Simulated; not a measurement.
# Ti5Se8TlCo, a composed functional +U: a self-consistent calculation at fixed positions

Program: an electronic-structure code (development build), plane waves with its own PAW datasets. The cell is a crystal's, with a point defect. It was generated, and needn't be a real material.

## Input

Lengths are in Å, energies in eV and positions fractional. Keys for the starting density, mixing and convergence are left out.

```yaml
crystal:
  lattice:
    - [0.075907, 3.638823, -0.055557]
    - [9.24308, -1.620577, -0.335434]
    - [2.539838, 0.184008, -9.332287]
  atoms:
    - { symbol: Ti, position: [0.151286, 0.302689, 0.512688] }
    - { symbol: Ti, position: [0.838099, 0.690837, 0.498015] }
    - { symbol: Ti, position: [0.816898, 0.589065, 0.849581] }
    - { symbol: Ti, position: [0.173853, 0.406322, 0.151199] }
    - { symbol: Se, position: [0.633066, 0.323165, 0.006026] }
    - { symbol: Se, position: [0.31435, 0.673623, 0.007865] }
    - { symbol: Se, position: [0.913802, 0.847752, 0.673362] }
    - { symbol: Se, position: [0.068502, 0.151094, 0.326573] }
    - { symbol: Ti, position: [0.494759, 0.002469, 0.496366] }
    - { symbol: Se, position: [0.250617, 0.518585, 0.662898] }
    - { symbol: Se, position: [0.774544, 0.480312, 0.340885] }
    - { symbol: Se, position: [0.598356, 0.173279, 0.68592] }
    - { symbol: Se, position: [0.40798, 0.825582, 0.315567] }
    - { symbol: Tl, position: [0.014059, 0.003133, 0.998243] }
    - { symbol: Co, position: [0.417062, 0.869221, 0.804836] }
kpoints:
  mp_grid: { grid: [5, 2, 2], shift: [0.5, 0.5, 0.5] }
magnetization:
  spin_polarized: false
scf:
  occupations: { method: fermi_dirac }
  lower_state_search: "off"
hamiltonian:
  pseudopotentials: { kind: paw }
  xc: { exchange: rpw86, correlation: none }
  hubbard:
    projectors: all-electron-ortho-atomic
    sites:
      - { species: Co, l: d, u: 3.41, j: 0.48 }
      - { species: Ti, l: d, u: 4.63, j: 0.69 }
basis:
  ecutwfc: 420
```

## Result

- Free energy: -72629.5152 eV per cell, -4841.9677 eV per atom (its zero depends on the PAW datasets)
- Energy extrapolated to zero smearing: -72629.3663 eV per cell
- Valence electrons: 218
- k-points at the start of the run: 10
- Spin: not polarised

Electrons near each atom are the smooth valence density's integral over a sphere (radii in Å: Ti 1.40, Se 1.40, Tl 1.40, Co 1.39). The spheres may overlap, only waves up to 11 Å⁻¹ are summed, and the values aren't ionic charges.

| Atom | Electrons |
|---|---|
| Ti 1 | 10.83 |
| Ti 2 | 10.83 |
| Ti 3 | 10.88 |
| Ti 4 | 10.94 |
| Se 5 | 15.20 |
| Se 6 | 15.34 |
| Se 7 | 15.58 |
| Se 8 | 15.31 |
| Ti 9 | 10.86 |
| Se 10 | 15.24 |
| Se 11 | 15.21 |
| Se 12 | 15.19 |
| Se 13 | 15.12 |
| Tl 14 | 11.14 |
| Co 15 | 17.07 |

Eigenvalues of the Hubbard occupation matrices (for one spin):

- Ti 1 3d: 0.12 0.17 0.27 0.35 0.45
- Ti 2 3d: 0.10 0.18 0.27 0.36 0.43
- Ti 3 3d: 0.12 0.22 0.25 0.35 0.45
- Ti 4 3d: 0.11 0.14 0.27 0.36 0.48
- Ti 9 3d: 0.13 0.22 0.25 0.32 0.50
- Co 15 3d: 0.72 0.75 0.82 0.90 0.91

Long-wave Fourier components of the smooth valence density, as its integral over the cell times exp(-iG·r), in electrons:

| h k l | d, Å | Re | Im |
|---|---|---|---|
| 0 0 1 | 9.223 | -14.9 | 14.9 |
| 0 1 0 | 8.856 | -4.50 | 11.0 |
| 0 1 1 | 7.630 | -29.8 | 13.9 |
| 0 1 -1 | 5.605 | 9.08 | -6.29 |
| 0 1 2 | 4.708 | -22.5 | -0.55 |
| 0 0 2 | 4.612 | 1.31 | 7.04 |
| 0 2 1 | 4.560 | 1.45 | 4.74 |
| 0 2 0 | 4.428 | -2.92 | 13.3 |
| 0 2 2 | 3.815 | -2.38 | -9.38 |
| 0 1 -2 | 3.666 | 4.74 | -15.7 |
| 0 2 -1 | 3.594 | -2.86 | 5.18 |
| 1 0 0 | 3.584 | -5.55 | -8.07 |
| 1 -1 0 | 3.538 | -18.1 | 3.47 |
| 1 0 1 | 3.444 | -15.3 | -17.9 |

This state isn't known to be the ground state.
